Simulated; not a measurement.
# Zr2Pd6Si6, a composed functional: a self-consistent calculation at fixed positions

Program: an electronic-structure code (development build), plane waves with its own PAW datasets. The cell is strained, with displaced atoms. It was generated, and needn't be a real material.

## Input

Lengths are in Å, energies in eV and positions fractional. Keys for the starting density, mixing and convergence are left out.

```yaml
crystal:
  lattice:
    - [3.889195, 0.002929, -5.7e-05]
    - [1.938625, -7.960537, -0.018139]
    - [0.000104, -0.016395, -7.206921]
  atoms:
    - { symbol: Zr, position: [0.011855, 0.973588, 0.745587] }
    - { symbol: Zr, position: [0.995138, 0.01871, 0.231732] }
    - { symbol: Pd, position: [0.121255, 0.640414, 0.4469] }
    - { symbol: Pd, position: [0.797306, 0.359801, 0.950802] }
    - { symbol: Pd, position: [0.766636, 0.343969, 0.558025] }
    - { symbol: Pd, position: [0.229308, 0.637318, 0.049924] }
    - { symbol: Pd, position: [0.620077, 0.672134, 0.743973] }
    - { symbol: Pd, position: [0.401513, 0.320858, 0.234614] }
    - { symbol: Si, position: [0.430874, 0.146042, 0.945605] }
    - { symbol: Si, position: [0.62673, 0.837207, 0.454813] }
    - { symbol: Si, position: [0.543191, 0.859722, 0.055006] }
    - { symbol: Si, position: [0.422488, 0.132521, 0.551192] }
    - { symbol: Si, position: [0.240689, 0.495529, 0.746835] }
    - { symbol: Si, position: [0.725829, 0.515291, 0.265317] }
kpoints:
  mp_grid: { grid: [5, 3, 3], shift: [0.5, 0.5, 0.5] }
magnetization:
  spin_polarized: false
scf:
  occupations: { method: gaussian, width: 0.0198 }
  lower_state_search: "off"
hamiltonian:
  pseudopotentials: { kind: paw }
  xc: { exchange: { b88: 0.67, slater: 0.33 }, correlation: lyp }
basis:
  ecutwfc: 420
```

## Result

- Free energy: -53573.9633 eV per cell, -3826.7117 eV per atom (its zero depends on the PAW datasets)
- Energy extrapolated to zero smearing: -53573.9626 eV per cell
- Valence electrons: 156
- k-points at the start of the run: 23
- Spin: not polarised

Electrons near each atom are the smooth valence density's integral over a sphere (radii in Å: Zr 1.40, Pd 1.40, Si 1.40). The spheres may overlap, only waves up to 11 Å⁻¹ are summed, and the values aren't ionic charges.

| Atom | Electrons |
|---|---|
| Zr 1 | 10.06 |
| Zr 2 | 10.05 |
| Pd 3 | 17.62 |
| Pd 4 | 17.45 |
| Pd 5 | 17.44 |
| Pd 6 | 17.47 |
| Pd 7 | 17.59 |
| Pd 8 | 17.56 |
| Si 9 | 3.55 |
| Si 10 | 3.73 |
| Si 11 | 3.58 |
| Si 12 | 3.51 |
| Si 13 | 3.69 |
| Si 14 | 3.69 |

Long-wave Fourier components of the smooth valence density, as its integral over the cell times exp(-iG·r), in electrons:

| h k l | d, Å | Re | Im |
|---|---|---|---|
| 0 1 0 | 7.962 | -34.2 | -0.49 |
| 0 0 1 | 7.207 | 1.86 | 0.66 |
| 0 1 1 | 5.355 | -12.3 | -2.15 |
| 0 1 -1 | 5.331 | 10.7 | -1.64 |
| 0 2 0 | 3.981 | -12.4 | -1.27 |
| 1 0 0 | 3.779 | 4.44 | 4.93 |
| 1 1 0 | 3.777 | 30.3 | 3.91 |
| 0 0 2 | 3.603 | 3.53 | -6.23 |
| 0 2 1 | 3.491 | 5.15 | 1.91 |
| 0 2 -1 | 3.478 | 0.48 | 2.23 |
| 1 0 -1 | 3.349 | 21.3 | -5.00 |
| 1 1 1 | 3.347 | 38.6 | -2.79 |
| 1 0 1 | 3.346 | -31.7 | -6.23 |
| 1 1 -1 | 3.344 | -27.4 | -5.41 |

This state isn't known to be the ground state.
